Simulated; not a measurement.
# V2O8Mo, a composed functional: a self-consistent calculation at fixed positions

Program: an electronic-structure code (development build), plane waves with its own PAW datasets. The cell matches entry 1538319 of the Crystallography Open Database, at 1.030 times its volume per atom.

## Input

Lengths are in Å, energies in eV and positions fractional. Keys for the starting density, mixing and convergence are left out.

```yaml
crystal:
  lattice:
    - [0.0, 3.655458, 0.0]
    - [9.795012, -1.827729, 0.0]
    - [0.0, 0.0, -4.170454]
  atoms:
    - { symbol: V, position: [0.1866, 0.3732, 0.0246] }
    - { symbol: V, position: [0.8134, 0.6268, 0.0246] }
    - { symbol: O, position: [0.189, 0.378, 0.4823] }
    - { symbol: O, position: [0.811, 0.622, 0.4823] }
    - { symbol: O, position: [0.0961, 0.1922, 0.9064] }
    - { symbol: O, position: [0.9039, 0.8078, 0.9064] }
    - { symbol: Mo, position: [0.0, 0.0, 0.0284] }
    - { symbol: O, position: [0.7018, 0.4036, 0.8885] }
    - { symbol: O, position: [0.2982, 0.5964, 0.8885] }
    - { symbol: O, position: [0.0, 0.0, 0.4446] }
    - { symbol: O, position: [0.5, 0.0, 0.0704] }
kpoints:
  mp_grid: { grid: [5, 2, 4], shift: [0.5, 0.5, 0.5] }
magnetization:
  spin_polarized: false
scf:
  occupations: { method: fermi_dirac }
  lower_state_search: "off"
hamiltonian:
  pseudopotentials: { kind: paw }
  xc:
    exchange: { pbe: { weight: 1.0, kappa: 0.695, mu: 0.2154 } }
    correlation: lyp
basis:
  ecutwfc: 420
```

## Result

- Free energy: -15309.8710 eV per cell, -1391.8065 eV per atom (its zero depends on the PAW datasets)
- Energy extrapolated to zero smearing: -15309.8523 eV per cell
- Valence electrons: 88
- k-points at the start of the run: 10
- Spin: not polarised

Electrons near each atom are the smooth valence density's integral over a sphere (radii in Å: V 1.40, O 0.95, Mo 1.40). The spheres may overlap, only waves up to 11 Å⁻¹ are summed, and the values aren't ionic charges.

| Atom | Electrons |
|---|---|
| V 1 | 12.84 |
| V 2 | 12.84 |
| O 3 | 5.45 |
| O 4 | 5.45 |
| O 5 | 5.66 |
| O 6 | 5.66 |
| Mo 7 | 13.93 |
| O 8 | 5.62 |
| O 9 | 5.62 |
| O 10 | 5.70 |
| O 11 | 5.85 |

Long-wave Fourier components of the smooth valence density, as the integral over the cell of the density times exp(-iG·r), in electrons:

| h k l | d, Å | Re | Im |
|---|---|---|---|
| 0 1 0 | 9.795 | -6.37 | 0.00 |
| 0 2 0 | 4.897 | 16.9 | 0.00 |
| 0 0 1 | 4.170 | 34.6 | 2.44 |
| 0 1 1 | 3.837 | -0.26 | -6.01 |
| 0 1 -1 | 3.837 | -0.26 | 6.01 |
| 1 0 0 | 3.593 | 24.4 | 0.00 |
| 1 -1 0 | 3.593 | 24.4 | 0.00 |
| 0 3 0 | 3.265 | 30.0 | 0.00 |
| 1 1 0 | 3.190 | -11.1 | 0.00 |
| 1 -2 0 | 3.190 | -11.1 | 0.00 |
| 0 2 1 | 3.175 | 3.62 | -6.75 |
| 0 2 -1 | 3.175 | 3.62 | 6.75 |
| 1 0 1 | 2.722 | 5.49 | -0.02 |
| 1 0 -1 | 2.722 | 5.49 | 0.02 |

This state isn't known to be the ground state.
